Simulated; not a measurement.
# Ge4Rh12, a composed functional: a self-consistent calculation at fixed positions

Program: an electronic-structure code (development build), plane waves with its own PAW datasets. The cell is a slab in vacuum. It was generated, and needn't be a real material.

## Input

Lengths are in Å, energies in eV and positions fractional. Keys for the starting density, mixing and convergence are left out.

```yaml
crystal:
  lattice:
    - [3.83947, 0.0, 0.0]
    - [-0.044292, 3.920707, 0.0]
    - [0.0, 0.0, 25.576074]
  atoms:
    - { symbol: Ge, position: [0.006846, 0.021205, 0.124289] }
    - { symbol: Ge, position: [0.967205, 0.024277, 0.27535] }
    - { symbol: Ge, position: [0.071417, 0.054037, 0.423614] }
    - { symbol: Ge, position: [0.061861, 0.044715, 0.577046] }
    - { symbol: Rh, position: [0.549136, 0.542447, 0.128794] }
    - { symbol: Rh, position: [0.574215, 0.4517, 0.26523] }
    - { symbol: Rh, position: [0.528514, 0.587312, 0.415903] }
    - { symbol: Rh, position: [0.485272, 0.685206, 0.577154] }
    - { symbol: Rh, position: [0.889168, 0.514968, 0.035743] }
    - { symbol: Rh, position: [0.029379, 0.537372, 0.175643] }
    - { symbol: Rh, position: [0.014408, 0.556285, 0.347128] }
    - { symbol: Rh, position: [0.981255, 0.606428, 0.500035] }
    - { symbol: Rh, position: [0.500358, 0.000309, 0.043791] }
    - { symbol: Rh, position: [0.523256, 0.052612, 0.181599] }
    - { symbol: Rh, position: [0.524337, 0.053153, 0.332194] }
    - { symbol: Rh, position: [0.477141, 0.152942, 0.50201] }
kpoints:
  mp_grid: { grid: [5, 5, 1], shift: [0.0, 0.5, 0.0] }
magnetization:
  spin_polarized: false
scf:
  occupations: { method: fermi_dirac }
  lower_state_search: "off"
hamiltonian:
  pseudopotentials: { kind: paw }
  xc: { exchange: pbe, correlation: lyp }
basis:
  ecutwfc: 420
```

## Result

- Free energy: -93973.4937 eV per cell, -5873.3434 eV per atom (its zero depends on the PAW datasets)
- Energy extrapolated to zero smearing: -93973.1703 eV per cell
- Valence electrons: 260
- k-points at the start of the run: 13
- Spin: not polarised

Electrons near each atom are the smooth valence density's integral over a sphere (radii in Å: Ge 1.40, Rh 1.40). The spheres may overlap, only waves up to 11 Å⁻¹ are summed, and the values aren't ionic charges.

| Atom | Electrons |
|---|---|
| Ge 1 | 13.60 |
| Ge 2 | 13.46 |
| Ge 3 | 13.01 |
| Ge 4 | 13.26 |
| Rh 5 | 17.01 |
| Rh 6 | 16.50 |
| Rh 7 | 16.29 |
| Rh 8 | 16.35 |
| Rh 9 | 16.08 |
| Rh 10 | 16.97 |
| Rh 11 | 16.37 |
| Rh 12 | 16.31 |
| Rh 13 | 16.11 |
| Rh 14 | 16.75 |
| Rh 15 | 16.62 |
| Rh 16 | 16.35 |

Long-wave Fourier components of the smooth valence density, as its integral over the cell times exp(-iG·r), in electrons:

| h k l | d, Å | Re | Im |
|---|---|---|---|
| 0 0 1 | 25.576 | -40.9 | -120 |
| 0 0 2 | 12.788 | 30.5 | -34.3 |
| 0 0 3 | 8.525 | -23.9 | -10.6 |
| 0 0 4 | 6.394 | -4.44 | -32.9 |
| 0 0 5 | 5.115 | 2.18 | 19.0 |
| 0 0 6 | 4.263 | 12.9 | -7.10 |
| 0 1 0 | 3.921 | -0.75 | 5.89 |
| 0 1 1 | 3.875 | -10.2 | -0.63 |
| 0 1 -1 | 3.875 | 4.20 | -10.4 |
| 1 0 0 | 3.839 | -9.98 | 11.7 |
| 1 0 1 | 3.797 | 13.6 | 20.3 |
| 1 0 -1 | 3.797 | -14.3 | 11.8 |
| 0 1 2 | 3.748 | 6.54 | 6.73 |
| 0 1 -2 | 3.748 | -6.12 | 15.6 |

This state isn't known to be the ground state.
